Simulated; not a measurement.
# NiSnF6, r2SCAN: a self-consistent calculation at fixed positions

Program: an electronic-structure code (development build), plane waves with its own PAW datasets. The cell is strained, with displaced atoms. It was generated, and needn't be a real material.

## Input

Lengths are in Å, energies in eV and positions fractional. Keys for the starting density, mixing and convergence are left out.

```yaml
crystal:
  lattice:
    - [2.576353, 4.528564, 0.035162]
    - [-2.600794, 4.542675, 0.09064]
    - [-2.642049, 1.583602, 4.829353]
  atoms:
    - { symbol: Ni, position: [0.496366, 0.02495, 0.508446] }
    - { symbol: Sn, position: [0.983966, 0.068734, 0.024489] }
    - { symbol: F, position: [0.487236, 0.483157, 0.264537] }
    - { symbol: F, position: [0.977617, 0.223118, 0.207848] }
    - { symbol: F, position: [0.828323, 0.742737, 0.249777] }
    - { symbol: F, position: [0.630013, 0.410819, 0.757656] }
    - { symbol: F, position: [0.993651, 0.842951, 0.738042] }
    - { symbol: F, position: [0.196243, 0.236202, 0.729158] }
kpoints:
  mp_grid: { grid: [4, 5, 4], shift: [0.5, 0.5, 0.0] }
magnetization:
  spin_polarized: false
scf:
  occupations: { method: fermi_dirac }
  lower_state_search: "off"
hamiltonian:
  pseudopotentials: { kind: paw }
  xc: r2scan
basis:
  ecutwfc: 500
```

## Result

- Free energy: -16736.2321 eV per cell, -2092.0290 eV per atom (its zero depends on the PAW datasets)
- Energy extrapolated to zero smearing: -16736.0973 eV per cell
- Valence electrons: 74
- k-points at the start of the run: 40
- Spin: not polarised

Electrons near each atom are the smooth valence density's integral over a sphere (radii in Å: Ni 1.38, Sn 1.40, F 0.96). The spheres may overlap, only waves up to 11 Å⁻¹ are summed, and the values aren't ionic charges.

| Atom | Electrons |
|---|---|
| Ni 1 | 16.59 |
| Sn 2 | 13.89 |
| F 3 | 6.63 |
| F 4 | 7.01 |
| F 5 | 6.66 |
| F 6 | 6.85 |
| F 7 | 6.61 |
| F 8 | 6.69 |

Long-wave Fourier components of the smooth valence density, as the integral over the cell of the density times exp(-iG·r), in electrons:

| h k l | d, Å | Re | Im |
|---|---|---|---|
| 0 0 1 | 4.779 | -5.06 | -0.51 |
| 0 1 1 | 4.338 | -2.21 | 0.61 |
| 1 1 0 | 4.290 | 0.48 | -1.97 |
| 1 0 0 | 4.276 | 1.84 | 5.51 |
| 1 1 1 | 3.880 | 20.5 | -7.58 |
| 1 0 -1 | 3.811 | 18.1 | 3.37 |
| 0 1 0 | 3.761 | 16.3 | -10.9 |
| 0 1 2 | 2.849 | 21.1 | -7.69 |
| 1 0 1 | 2.794 | 27.4 | 1.30 |
| 1 1 -1 | 2.775 | 23.5 | -5.01 |
| 1 2 1 | 2.616 | -0.07 | -9.76 |
| 2 1 0 | 2.605 | 9.28 | 0.58 |
| 1 -1 -1 | 2.588 | 6.49 | 9.43 |
| 1 1 2 | 2.454 | -13.1 | 0.27 |

This state isn't known to be the ground state. Spin polarisation was switched off, and a magnetic state may lie much lower.
